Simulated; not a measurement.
# C2H2Br2, a composed functional: a self-consistent calculation at fixed positions

Program: an electronic-structure code (development build), plane waves with its own PAW datasets. The cell is a known structure type with other elements put in, at an estimated volume. It was generated, and needn't be a real material.

## Input

Lengths are in Å, energies in eV and positions fractional. Keys for the starting density, mixing and convergence are left out.

```yaml
crystal:
  lattice:
    - [3.863834, 0.0, 0.0]
    - [0.0, 3.863834, 0.0]
    - [0.0, 0.0, 6.288465]
  atoms:
    - { symbol: C, position: [0.0, 0.5, 0.175] }
    - { symbol: C, position: [0.5, 0.0, 0.825] }
    - { symbol: H, position: [0.0, 0.0, 0.0] }
    - { symbol: H, position: [0.5, 0.5, 0.0] }
    - { symbol: Br, position: [0.0, 0.5, 0.67] }
    - { symbol: Br, position: [0.5, 0.0, 0.33] }
kpoints:
  mp_grid: { grid: [5, 5, 3], shift: [0.0, 0.0, 0.0] }
magnetization:
  spin_polarized: false
scf:
  occupations: { method: fermi_dirac }
  lower_state_search: "off"
hamiltonian:
  pseudopotentials: { kind: paw }
  xc: { exchange: r2scan, correlation: pbesol }
basis:
  ecutwfc: 500
```

## Result

- Free energy: -6118.6664 eV per cell, -1019.7777 eV per atom (its zero depends on the PAW datasets)
- Energy extrapolated to zero smearing: -6118.6061 eV per cell
- Valence electrons: 24
- k-points at the start of the run: 12
- Spin: not polarised

Electrons near each atom are the smooth valence density's integral over a sphere (radii in Å: C 1.06, H 0.66, Br 1.40). The spheres may overlap, only waves up to 11 Å⁻¹ are summed, and the values aren't ionic charges.

| Atom | Electrons |
|---|---|
| C 1 | 2.80 |
| C 2 | 2.80 |
| H 3 | 0.44 |
| H 4 | 0.44 |
| Br 5 | 5.87 |
| Br 6 | 5.87 |

Long-wave Fourier components of the smooth valence density, as its integral over the cell times exp(-iG·r), in electrons:

| h k l | d, Å | Re | Im |
|---|---|---|---|
| 0 0 1 | 6.288 | -0.69 | 0.00 |
| 0 1 1 | 3.292 | 0.00 | -1.78 |
| 0 1 -1 | 3.292 | 0.00 | 1.78 |
| 1 0 1 | 3.292 | 0.00 | 1.78 |
| 1 0 -1 | 3.292 | 0.00 | -1.78 |
| 0 0 2 | 3.144 | -4.53 | 0.00 |
| 1 1 0 | 2.732 | -7.13 | 0.00 |
| 1 -1 0 | 2.732 | -7.13 | 0.00 |
| 1 1 1 | 2.506 | 1.33 | 0.00 |
| 1 1 -1 | 2.506 | 1.33 | 0.00 |
| 1 -1 1 | 2.506 | 1.33 | 0.00 |
| 1 -1 -1 | 2.506 | 1.33 | 0.00 |
| 0 1 2 | 2.439 | 0.00 | 5.24 |
| 0 1 -2 | 2.439 | 0.00 | -5.24 |

This state isn't known to be the ground state.
